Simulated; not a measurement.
# Cu2Cl2O2, r2SCANh: a self-consistent calculation at fixed positions

Program: an electronic-structure code (development build), plane waves with its own PAW datasets. The cell is a known structure type with other elements put in, at an estimated volume. It was generated, and needn't be a real material.

## Input

Lengths are in Å, energies in eV and positions fractional. Keys for the starting density, mixing and convergence are left out.

```yaml
crystal:
  lattice:
    - [3.797419, 0.0, 0.0]
    - [0.0, 3.386617, 0.0]
    - [0.0, 0.0, 8.04572]
  atoms:
    - { symbol: Cu, position: [0.0, 0.5, 0.122], spin: 1.0 }
    - { symbol: Cu, position: [0.5, 0.0, 0.878], spin: 1.0 }
    - { symbol: Cl, position: [0.0, 0.0, 0.32] }
    - { symbol: Cl, position: [0.5, 0.5, 0.68] }
    - { symbol: O, position: [0.0, 0.0, 0.935] }
    - { symbol: O, position: [0.5, 0.5, 0.065] }
kpoints:
  mp_grid: { grid: [5, 5, 3], shift: [0, 0, 0] }
magnetization:
  spin_polarized: true
scf:
  occupations: { method: fermi_dirac, width: 0.0592 }
hamiltonian:
  pseudopotentials: { kind: paw }
  xc: r2scanh
basis:
  ecutwfc: 500
```

## Result

- Free energy: -16561.4272 eV per cell, -2760.2379 eV per atom (its zero depends on the PAW datasets)
- Energy extrapolated to zero smearing: -16561.4241 eV per cell
- Valence electrons: 64
- k-points at the start of the run: 18
- Spin: collinear
- Total spin moment of the cell: about 4.0 μB

Electrons near each atom are the smooth valence density's integral over a sphere (radii in Å: Cu 1.40, Cl 1.28, O 0.95). The spheres may overlap, only waves up to 11 Å⁻¹ are summed, and the values aren't ionic charges. The spin moments are the program's own, from other spheres that don't overlap.

| Atom | Electrons | Spin moment, μB |
|---|---|---|
| Cu 1 | 18.66 | 0.93 |
| Cu 2 | 18.66 | 0.93 |
| Cl 3 | 6.18 | 0.28 |
| Cl 4 | 6.18 | 0.28 |
| O 5 | 5.56 | 0.72 |
| O 6 | 5.56 | 0.72 |

Long-wave Fourier components of the smooth valence density, as its integral over the cell times exp(-iG·r), in electrons:

| h k l | d, Å | Re | Im |
|---|---|---|---|
| 0 0 1 | 8.046 | 31.2 | 0.00 |
| 0 0 2 | 4.023 | 2.04 | 0.00 |
| 1 0 1 | 3.434 | 0.00 | -24.6 |
| 1 0 -1 | 3.434 | 0.00 | 24.6 |
| 0 1 1 | 3.121 | 0.00 | 17.1 |
| 0 1 -1 | 3.121 | 0.00 | -17.1 |
| 1 0 2 | 2.761 | 0.00 | -17.0 |
| 1 0 -2 | 2.761 | 0.00 | 17.0 |
| 0 0 3 | 2.682 | -9.76 | 0.00 |
| 0 1 2 | 2.591 | 0.00 | 36.7 |
| 0 1 -2 | 2.591 | 0.00 | -36.7 |
| 1 1 0 | 2.527 | -13.5 | 0.00 |
| 1 -1 0 | 2.527 | -13.5 | 0.00 |
| 1 1 1 | 2.411 | -13.6 | 0.00 |

This state isn't known to be the ground state.
